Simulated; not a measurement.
# Ge2Ni2Sm, PBE: a self-consistent calculation at fixed positions

Program: an electronic-structure code (development build), plane waves with its own PAW datasets. The cell is a known structure type with other elements put in, then strained and with its atoms displaced. It was generated, and needn't be a real material.

## Input

Lengths are in Å, energies in eV and positions fractional. Keys for the starting density, mixing and convergence are left out.

```yaml
crystal:
  lattice:
    - [0.018294, 4.166298, 0.02145]
    - [4.13937, 0.018294, 0.00232]
    - [2.076071, 2.066769, -4.921802]
  atoms:
    - { symbol: Ge, position: [0.377172, 0.365429, 0.261779] }
    - { symbol: Ge, position: [0.634015, 0.638909, 0.760413] }
    - { symbol: Ni, position: [0.261857, 0.774045, 0.494612] }
    - { symbol: Ni, position: [0.763023, 0.234723, 0.503326] }
    - { symbol: Sm, position: [0.934855, 0.018984, 0.006635] }
kpoints:
  mp_grid: { grid: [5, 5, 4], shift: [0.0, 0.5, 0.5] }
magnetization:
  spin_polarized: false
scf:
  occupations: { method: fermi_dirac }
  lower_state_search: "off"
hamiltonian:
  pseudopotentials: { kind: paw }
  xc: pbe
basis:
  ecutwfc: 420
```

## Result

- Free energy: -28512.4123 eV per cell, -5702.4825 eV per atom (its zero depends on the PAW datasets)
- Energy extrapolated to zero smearing: -28511.9818 eV per cell
- Valence electrons: 80
- k-points at the start of the run: 50
- Spin: not polarised

Electrons near each atom are the smooth valence density's integral over a sphere (radii in Å: Ge 1.40, Ni 1.38, Sm 1.40). The spheres may overlap, only waves up to 11 Å⁻¹ are summed, and the values aren't ionic charges.

| Atom | Electrons |
|---|---|
| Ge 1 | 13.34 |
| Ge 2 | 13.27 |
| Ni 3 | 17.80 |
| Ni 4 | 17.79 |
| Sm 5 | 13.68 |

Long-wave Fourier components of the smooth valence density, as the integral over the cell of the density times exp(-iG·r), in electrons:

| h k l | d, Å | Re | Im |
|---|---|---|---|
| 0 0 1 | 4.934 | -20.0 | -0.72 |
| 1 0 0 | 3.852 | -5.29 | 4.82 |
| 1 0 1 | 3.824 | -6.70 | 5.57 |
| 0 1 0 | 3.818 | -0.03 | -1.18 |
| 0 1 1 | 3.816 | -8.87 | -0.28 |
| 1 1 1 | 2.949 | 0.35 | 2.51 |
| 1 -1 0 | 2.924 | -0.43 | 5.19 |
| 1 0 -1 | 2.595 | 20.1 | 3.63 |
| 0 1 -1 | 2.576 | 16.9 | 0.31 |
| 0 1 2 | 2.574 | 20.3 | -3.27 |
| 1 0 2 | 2.569 | 20.4 | 0.12 |
| 1 1 0 | 2.541 | 29.8 | -0.47 |
| 1 1 2 | 2.522 | 33.0 | -1.12 |
| 1 -1 -1 | 2.522 | 31.4 | 2.45 |

This state isn't known to be the ground state. Spin polarisation was switched off, and a magnetic state may lie much lower.
